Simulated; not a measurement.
# Zn2SnNiS4, r2SCAN: a self-consistent calculation at fixed positions

Program: an electronic-structure code (development build), plane waves with its own PAW datasets. The cell is a known structure type with other elements put in, at an estimated volume. It was generated, and needn't be a real material.

## Input

Lengths are in Å, energies in eV and positions fractional. Keys for the starting density, mixing and convergence are left out.

```yaml
crystal:
  lattice:
    - [0.0, 5.39407951, 0.0]
    - [5.39407951, 0.0, 0.0]
    - [2.69703976, 2.69703976, -5.32472432]
  atoms:
    - { symbol: Zn, position: [0.75, 0.25, 0.5] }
    - { symbol: Zn, position: [0.25, 0.75, 0.5] }
    - { symbol: Sn, position: [0.0, 0.0, 0.0] }
    - { symbol: Ni, position: [0.5, 0.5, 0.0] }
    - { symbol: S, position: [0.62745, 0.62745, 0.25288] }
    - { symbol: S, position: [0.37255, 0.88033, 0.74712] }
    - { symbol: S, position: [0.11967, 0.11967, 0.25288] }
    - { symbol: S, position: [0.88033, 0.37255, 0.74712] }
kpoints:
  mp_grid: { grid: [4, 4, 4], shift: [0.0, 0.0, 0.5] }
magnetization:
  spin_polarized: true
scf:
  occupations: { method: fermi_dirac }
hamiltonian:
  pseudopotentials: { kind: paw }
  xc: r2scan
basis:
  ecutwfc: 500
```

## Result

- Free energy: -22161.9966 eV per cell, -2770.2496 eV per atom (its zero depends on the PAW datasets)
- Energy extrapolated to zero smearing: -22161.9859 eV per cell
- Valence electrons: 80
- k-points at the start of the run: 11
- Spin: collinear, with every site's spin moment under 0.01 μB

Electrons near each atom are the smooth valence density's integral over a sphere (radii in Å: Zn 1.40, Sn 1.40, Ni 1.38, S 1.32). The spheres may overlap, only waves up to 11 Å⁻¹ are summed, and the values aren't ionic charges.

| Atom | Electrons |
|---|---|
| Zn 1 | 11.52 |
| Zn 2 | 11.52 |
| Sn 3 | 12.69 |
| Ni 4 | 17.67 |
| S 5 | 5.56 |
| S 6 | 5.56 |
| S 7 | 5.56 |
| S 8 | 5.56 |

Long-wave Fourier components of the smooth valence density, as its integral over the cell times exp(-iG·r), in electrons:

| h k l | d, Å | Re | Im |
|---|---|---|---|
| 0 0 1 | 5.325 | 6.46 | 0.00 |
| 0 1 0 | 4.812 | -4.93 | 0.00 |
| 0 1 1 | 4.812 | -4.93 | 0.00 |
| 1 0 0 | 4.812 | -4.93 | 0.00 |
| 1 0 1 | 4.812 | -4.93 | 0.00 |
| 1 1 1 | 3.814 | 5.92 | 0.00 |
| 1 -1 0 | 3.814 | 5.92 | 0.00 |
| 1 1 2 | 3.101 | 39.3 | 11.1 |
| 1 1 0 | 3.101 | 39.3 | -11.1 |
| 1 -1 1 | 3.101 | 39.3 | -11.1 |
| 1 -1 -1 | 3.101 | 39.3 | 11.1 |
| 0 1 2 | 2.965 | -5.86 | 0.00 |
| 0 1 -1 | 2.965 | -5.86 | 0.00 |
| 1 0 2 | 2.965 | -5.86 | 0.00 |

This state isn't known to be the ground state.
